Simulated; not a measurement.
# Rh2P4, r2SCAN: a self-consistent calculation at fixed positions

Program: an electronic-structure code (development build), plane waves with its own PAW datasets. The cell is a known structure type with other elements put in, then strained and with its atoms displaced. It was generated, and needn't be a real material.

## Input

Lengths are in Å, energies in eV and positions fractional. Keys for the starting density, mixing and convergence are left out.

```yaml
crystal:
  lattice:
    - [-2.90326, 2.911589, 2.551027]
    - [2.929877, -2.947968, 2.622611]
    - [2.906225, 2.950933, -2.592366]
  atoms:
    - { symbol: Rh, position: [0.287934, 0.271831, 0.014433] }
    - { symbol: Rh, position: [0.779608, 0.756234, 0.032969] }
    - { symbol: P, position: [0.61289, 0.122147, 0.781679] }
    - { symbol: P, position: [0.126094, 0.39018, 0.486919] }
    - { symbol: P, position: [0.346168, 0.881888, 0.207432] }
    - { symbol: P, position: [0.855299, 0.671952, 0.492863] }
kpoints:
  mp_grid: { grid: [5, 5, 4], shift: [0.5, 0.0, 0.5] }
magnetization:
  spin_polarized: false
scf:
  occupations: { method: methfessel_paxton, width: 0.1019 }
  lower_state_search: "off"
hamiltonian:
  pseudopotentials: { kind: paw }
  xc: r2scan
basis:
  ecutwfc: 500
```

## Result

- Free energy: -15866.7619 eV per cell, -2644.4603 eV per atom (its zero depends on the PAW datasets)
- Energy extrapolated to zero smearing: -15866.7617 eV per cell
- Valence electrons: 54
- k-points at the start of the run: 50
- Spin: not polarised

Electrons near each atom are the smooth valence density's integral over a sphere (radii in Å: Rh 1.40, P 1.39). The spheres may overlap, only waves up to 11 Å⁻¹ are summed, and the values aren't ionic charges.

| Atom | Electrons |
|---|---|
| Rh 1 | 16.57 |
| Rh 2 | 16.58 |
| P 3 | 4.50 |
| P 4 | 4.47 |
| P 5 | 4.62 |
| P 6 | 4.71 |

Long-wave Fourier components of the smooth valence density, as the integral over the cell of the density times exp(-iG·r), in electrons:

| h k l | d, Å | Re | Im |
|---|---|---|---|
| 0 0 1 | 4.138 | 21.6 | -4.25 |
| 1 -1 0 | 4.133 | 21.4 | -3.87 |
| 0 1 -1 | 3.906 | -2.07 | -0.91 |
| 0 1 0 | 3.891 | -0.69 | 0.71 |
| 1 0 0 | 3.852 | -0.67 | -0.11 |
| 1 0 -1 | 3.851 | -2.56 | 0.44 |
| 1 -1 1 | 2.931 | 18.7 | -6.08 |
| 1 -1 -1 | 2.918 | 19.9 | 0.34 |
| 1 1 -1 | 2.587 | -13.8 | 2.53 |
| 1 -2 1 | 2.352 | -0.23 | 1.21 |
| 1 -2 0 | 2.346 | -3.67 | -0.73 |
| 0 1 -2 | 2.345 | -5.26 | -0.13 |
| 0 1 1 | 2.335 | 2.49 | -0.15 |
| 1 0 1 | 2.330 | -1.87 | -0.53 |

This state isn't known to be the ground state.
